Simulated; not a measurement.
# Sr2F2Zn2P2, PBE with spin-orbit coupling: a self-consistent calculation at fixed positions

Program: an electronic-structure code (development build), plane waves with its own PAW datasets. The cell is strained, with displaced atoms. It was generated, and needn't be a real material.

## Input

Lengths are in Å, energies in eV and positions fractional. Keys for the starting density, mixing and convergence are left out.

```yaml
crystal:
  lattice:
    - [4.129319, 0.058105, -0.032566]
    - [0.058105, 4.041481, 0.024245]
    - [-0.072792, 0.054193, 8.835609]
  atoms:
    - { symbol: Sr, position: [0.242471, 0.242661, 0.351989] }
    - { symbol: Sr, position: [0.75128, 0.748559, 0.658711] }
    - { symbol: F, position: [0.250197, 0.758844, 0.500735] }
    - { symbol: F, position: [0.749198, 0.243075, 0.498031] }
    - { symbol: Zn, position: [0.250784, 0.754247, 0.997519] }
    - { symbol: Zn, position: [0.741517, 0.257818, 0.999252] }
    - { symbol: P, position: [0.748572, 0.744913, 0.162565] }
    - { symbol: P, position: [0.24222, 0.264618, 0.834355] }
kpoints:
  mp_grid: { grid: [4, 5, 2], shift: [0.0, 0.0, 0.5] }
magnetization:
  noncollinear: true
  spin_orbit: true
scf:
  occupations: { method: gaussian, width: 0.2407 }
hamiltonian:
  pseudopotentials: { kind: paw_fr }
  xc: pbe
basis:
  ecutwfc: 420
```

## Result

- Free energy: -16865.5207 eV per cell, -2108.1901 eV per atom (its zero depends on the PAW datasets)
- Energy extrapolated to zero smearing: -16865.5201 eV per cell
- Valence electrons: 68
- k-points at the start of the run: 20
- Spin: spinor wavefunctions, with every site's spin moment under 0.01 μB

Electrons near each atom are the smooth valence density's integral over a sphere (radii in Å: Sr 1.40, F 0.96, Zn 1.40, P 1.39). The spheres may overlap, only waves up to 11 Å⁻¹ are summed, and the values aren't ionic charges.

| Atom | Electrons |
|---|---|
| Sr 1 | 8.08 |
| Sr 2 | 8.04 |
| F 3 | 6.74 |
| F 4 | 6.74 |
| Zn 5 | 11.32 |
| Zn 6 | 11.32 |
| P 7 | 4.58 |
| P 8 | 4.60 |

Long-wave Fourier components of the smooth valence density, as its integral over the cell times exp(-iG·r), in electrons:

| h k l | d, Å | Re | Im |
|---|---|---|---|
| 0 0 1 | 8.834 | 3.63 | 0.56 |
| 0 0 2 | 4.417 | 24.8 | 0.76 |
| 1 0 0 | 4.128 | -0.13 | -0.01 |
| 0 1 0 | 4.040 | 0.25 | 0.02 |
| 1 0 -1 | 3.763 | 3.98 | 0.41 |
| 1 0 1 | 3.716 | -5.24 | 0.31 |
| 0 1 1 | 3.692 | -6.14 | -0.02 |
| 0 1 -1 | 3.657 | 3.90 | 0.77 |
| 1 0 -2 | 3.041 | -12.8 | -0.81 |
| 0 1 2 | 3.000 | 12.3 | -0.37 |
| 1 0 2 | 2.991 | 11.2 | -0.26 |
| 0 1 -2 | 2.963 | -11.2 | -0.67 |
| 0 0 3 | 2.945 | 11.0 | -0.62 |
| 1 1 0 | 2.929 | 15.0 | -0.70 |

This state isn't known to be the ground state.
